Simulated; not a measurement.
# Ge2Lu2Au2, PBE: a self-consistent calculation at fixed positions

Program: an electronic-structure code (development build), plane waves with its own PAW datasets. The cell matches entry 1510166 of the Crystallography Open Database, at 0.974 times its volume per atom.

## Input

Lengths are in Å, energies in eV and positions fractional. Keys for the starting density, mixing and convergence are left out.

```yaml
crystal:
  lattice:
    - [4.338942, 0.0, 0.0]
    - [-2.169471, 3.757638, 0.0]
    - [0.0, 0.0, 7.05114]
  atoms:
    - { symbol: Ge, position: [0.3333, 0.6667, 0.2886] }
    - { symbol: Ge, position: [0.6666, 0.3333, 0.7886] }
    - { symbol: Lu, position: [0.0, 0.0, 0.9941] }
    - { symbol: Lu, position: [0.0, 0.0, 0.4941] }
    - { symbol: Au, position: [0.3333, 0.6667, 0.7] }
    - { symbol: Au, position: [0.6666, 0.3333, 0.2] }
kpoints:
  mp_grid: { grid: [5, 5, 3], shift: [0.0, 0.0, 0.0] }
magnetization:
  spin_polarized: false
scf:
  occupations: { method: fermi_dirac }
  lower_state_search: "off"
hamiltonian:
  pseudopotentials: { kind: paw }
  xc: pbe
basis:
  ecutwfc: 420
```

## Result

- Free energy: -64357.8088 eV per cell, -10726.3015 eV per atom (its zero depends on the PAW datasets)
- Energy extrapolated to zero smearing: -64357.7887 eV per cell
- Valence electrons: 116
- k-points at the start of the run: 24
- Spin: not polarised

Electrons near each atom are the smooth valence density's integral over a sphere (radii in Å: Ge 1.40, Lu 1.40, Au 1.40). The spheres may overlap, only waves up to 11 Å⁻¹ are summed, and the values aren't ionic charges.

| Atom | Electrons |
|---|---|
| Ge 1 | 13.18 |
| Ge 2 | 13.18 |
| Lu 3 | 22.92 |
| Lu 4 | 22.92 |
| Au 5 | 18.11 |
| Au 6 | 18.11 |

Long-wave Fourier components of the smooth valence density, as its integral over the cell times exp(-iG·r), in electrons:

| h k l | d, Å | Re | Im |
|---|---|---|---|
| 0 1 0 | 3.758 | 13.8 | 0.00 |
| 1 0 0 | 3.758 | 13.8 | -0.01 |
| 1 -1 0 | 3.758 | 13.8 | -0.01 |
| 0 0 2 | 3.526 | -2.79 | -2.95 |
| 0 1 1 | 3.316 | -3.72 | -11.1 |
| 0 1 -1 | 3.316 | 3.72 | -11.1 |
| 1 0 1 | 3.316 | 3.72 | 11.1 |
| 1 0 -1 | 3.316 | -3.73 | 11.1 |
| 1 -1 1 | 3.316 | -3.72 | -11.1 |
| 1 -1 -1 | 3.316 | 3.73 | -11.1 |
| 0 1 2 | 2.571 | 46.8 | 4.03 |
| 0 1 -2 | 2.571 | 46.8 | -4.03 |
| 1 0 2 | 2.571 | 46.8 | 4.03 |
| 1 0 -2 | 2.571 | 46.8 | -4.02 |

This state isn't known to be the ground state.
